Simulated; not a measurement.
# CuS2Cl2, HSE06: a self-consistent calculation at fixed positions

Program: an electronic-structure code (development build), plane waves with its own PAW datasets. The cell is a known structure type with other elements put in, at an estimated volume. It was generated, and needn't be a real material.

## Input

Lengths are in Å, energies in eV and positions fractional. Keys for the starting density, mixing and convergence are left out.

```yaml
crystal:
  lattice:
    - [-4.20925023, 0.0, 0.0]
    - [0.0, -4.40602773, 4.347154]
    - [0.0, 4.40602773, 4.347154]
  atoms:
    - { symbol: Cu, position: [0.0, 0.0, 0.0], spin: 1.0 }
    - { symbol: S, position: [0.0, 0.75, 0.25] }
    - { symbol: S, position: [0.0, 0.25, 0.75] }
    - { symbol: Cl, position: [0.5, 0.226, 0.226] }
    - { symbol: Cl, position: [0.5, 0.774, 0.774] }
kpoints:
  mp_grid: { grid: [3, 2, 2], shift: [0, 0, 0] }
magnetization:
  spin_polarized: true
scf:
  occupations: { method: fermi_dirac }
hamiltonian:
  pseudopotentials: { kind: paw }
  xc: hse06
basis:
  ecutwfc: 420
```

## Result

The hybrid ran on the mesh above. Its free energy and density were then corrected to a 4×3×3 mesh, by adding the change that a PBE run showed between the two meshes.

- Free energy: -10585.8712 eV per cell, -2117.1742 eV per atom (its zero depends on the PAW datasets)
- Valence electrons: 45
- k-points at the start of the run: 6
- Spin: collinear
- Total spin moment of the cell: about 5.2 μB

Electrons near each atom are the smooth valence density's integral over a sphere (radii in Å: Cu 1.40, S 1.32, Cl 1.28). The spheres may overlap, only waves up to 11 Å⁻¹ are summed, and the values aren't ionic charges. The spin moments are the program's own, from other spheres that don't overlap.

| Atom | Electrons | Spin moment, μB |
|---|---|---|
| Cu 1 | 18.34 | 0.60 |
| S 2 | 4.81 | 1.04 |
| S 3 | 4.81 | 1.04 |
| Cl 4 | 6.07 | 0.34 |
| Cl 5 | 6.07 | 0.34 |

Long-wave Fourier components of the smooth valence density, as its integral over the cell times exp(-iG·r), in electrons:

| h k l | d, Å | Re | Im |
|---|---|---|---|
| 0 0 1 | 6.189 | 19.3 | 0.00 |
| 0 1 0 | 6.189 | 19.3 | 0.00 |
| 0 1 -1 | 4.406 | 19.1 | 0.00 |
| 0 1 1 | 4.347 | 14.3 | 0.00 |
| 1 0 0 | 4.209 | 13.7 | 0.00 |
| 1 0 1 | 3.481 | 14.1 | 0.00 |
| 1 0 -1 | 3.481 | 14.1 | 0.00 |
| 1 1 0 | 3.481 | 14.1 | 0.00 |
| 1 -1 0 | 3.481 | 14.1 | 0.00 |
| 0 0 2 | 3.095 | 2.63 | 0.00 |
| 0 2 0 | 3.095 | 2.63 | 0.00 |
| 1 1 -1 | 3.044 | 2.46 | 0.00 |
| 1 -1 1 | 3.044 | 2.46 | 0.00 |
| 1 1 1 | 3.024 | 26.5 | 0.00 |

This state isn't known to be the ground state.
